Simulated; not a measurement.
# OSr, r2SCAN: a self-consistent calculation at fixed positions

Program: an electronic-structure code (development build), plane waves with its own PAW datasets. The system is an isolated atom, molecule or cluster in a periodic box.

## Input

Lengths are in Å, energies in eV and positions fractional. Keys for the starting density, mixing and convergence are left out.

```yaml
crystal:
  lattice:
    - [10.980037, 0.0, 0.0]
    - [0.0, 12.237525, 0.0]
    - [0.0, 0.0, 13.269089]
  atoms:
    - { symbol: O, position: [0.112143, 0.313509, 0.07167] }
    - { symbol: Sr, position: [0.99731, 0.482692, 0.259477] }
kpoints:
  mp_grid: { grid: [1, 1, 1], shift: [0.0, 0.0, 0.0] }
magnetization:
  spin_polarized: false
scf:
  occupations: { method: fermi_dirac }
  lower_state_search: "off"
hamiltonian:
  pseudopotentials: { kind: paw }
  xc: r2scan
basis:
  ecutwfc: 500
```

## Result

- Free energy: -4116.8793 eV per cell, -2058.4397 eV per atom (its zero depends on the PAW datasets)
- Energy extrapolated to zero smearing: -4116.7146 eV per cell
- Valence electrons: 16
- k-points at the start of the run: 1
- Spin: not polarised

Electrons near each atom are the smooth valence density's integral over a sphere (radii in Å: O 0.95, Sr 1.40). The spheres may overlap, only waves up to 11 Å⁻¹ are summed, and the values aren't ionic charges.

| Atom | Electrons |
|---|---|
| O 1 | 5.24 |
| Sr 2 | 7.83 |

Long-wave Fourier components of the smooth valence density, as its integral over the cell times exp(-iG·r), in electrons:

| h k l | d, Å | Re | Im |
|---|---|---|---|
| 0 0 1 | 13.269 | 5.26 | -11.7 |
| 0 1 0 | 12.238 | -11.3 | -6.87 |
| 1 0 0 | 10.980 | 13.6 | -3.99 |
| 0 1 1 | 8.996 | -5.08 | 4.15 |
| 0 1 -1 | 8.996 | 1.74 | -14.6 |
| 1 0 1 | 8.459 | 2.16 | -14.0 |
| 1 0 -1 | 8.459 | 5.39 | 6.65 |
| 1 1 0 | 8.173 | -13.7 | -3.83 |
| 1 -1 0 | 8.173 | -6.29 | 6.67 |
| 1 1 1 | 6.959 | -6.59 | 7.76 |
| 1 1 -1 | 6.959 | -2.24 | -12.6 |
| 1 -1 1 | 6.959 | 5.37 | 12.2 |
| 1 -1 -1 | 6.959 | -1.07 | -1.71 |
| 0 0 2 | 6.635 | -3.89 | -3.79 |

This state isn't known to be the ground state.
